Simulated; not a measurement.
# In2Ag2Te4, PBEsol: a self-consistent calculation at fixed positions

Program: an electronic-structure code (development build), plane waves with its own PAW datasets. The cell is a known structure type with other elements put in, then strained and with its atoms displaced. It was generated, and needn't be a real material.

## Input

Lengths are in Å, energies in eV and positions fractional. Keys for the starting density, mixing and convergence are left out.

```yaml
crystal:
  lattice:
    - [0.03788, 6.384432, 0.014099]
    - [6.554708, 0.03788, 0.072933]
    - [3.227775, 3.19791, -6.039969]
  atoms:
    - { symbol: In, position: [0.514685, 0.451858, 0.040166] }
    - { symbol: In, position: [0.262342, 0.749072, 0.489537] }
    - { symbol: Ag, position: [0.014097, 0.959764, 0.0163] }
    - { symbol: Ag, position: [0.732108, 0.259339, 0.506389] }
    - { symbol: Te, position: [0.341871, 0.394246, 0.75174] }
    - { symbol: Te, position: [0.624083, 0.128399, 0.239135] }
    - { symbol: Te, position: [0.88019, 0.906892, 0.726658] }
    - { symbol: Te, position: [0.13883, 0.689894, 0.227741] }
kpoints:
  mp_grid: { grid: [3, 3, 3], shift: [0.5, 0.5, 0.0] }
magnetization:
  spin_polarized: false
scf:
  occupations: { method: fermi_dirac, width: 0.0537 }
  lower_state_search: "off"
hamiltonian:
  pseudopotentials: { kind: paw }
  xc: pbesol
basis:
  ecutwfc: 420
```

## Result

- Free energy: -53700.0966 eV per cell, -6712.5121 eV per atom (its zero depends on the PAW datasets)
- Energy extrapolated to zero smearing: -53700.0966 eV per cell
- Valence electrons: 128
- k-points at the start of the run: 14
- Spin: not polarised

Electrons near each atom are the smooth valence density's integral over a sphere (radii in Å: In 1.40, Ag 1.40, Te 1.40). The spheres may overlap, only waves up to 11 Å⁻¹ are summed, and the values aren't ionic charges.

| Atom | Electrons |
|---|---|
| In 1 | 11.58 |
| In 2 | 11.66 |
| Ag 3 | 18.36 |
| Ag 4 | 18.03 |
| Te 5 | 14.20 |
| Te 6 | 14.37 |
| Te 7 | 14.13 |
| Te 8 | 14.43 |

Long-wave Fourier components of the smooth valence density, as its integral over the cell times exp(-iG·r), in electrons:

| h k l | d, Å | Re | Im |
|---|---|---|---|
| 0 0 1 | 6.082 | 0.55 | -4.44 |
| 0 1 0 | 5.824 | 9.90 | -2.99 |
| 0 1 1 | 5.716 | 10.1 | 3.95 |
| 1 0 0 | 5.663 | 4.81 | 2.46 |
| 1 0 1 | 5.643 | 8.03 | -4.42 |
| 1 1 1 | 4.600 | -0.80 | -3.16 |
| 1 -1 0 | 4.546 | -1.66 | -9.08 |
| 1 1 0 | 3.702 | 52.9 | 46.8 |
| 1 -1 1 | 3.664 | 30.0 | 31.9 |
| 1 1 2 | 3.636 | 45.7 | -46.1 |
| 1 -1 -1 | 3.620 | 50.2 | -45.5 |
| 0 1 -1 | 3.483 | 1.41 | 8.88 |
| 1 0 -1 | 3.429 | 6.97 | -10.8 |
| 1 0 2 | 3.416 | 6.67 | 5.34 |

This state isn't known to be the ground state.
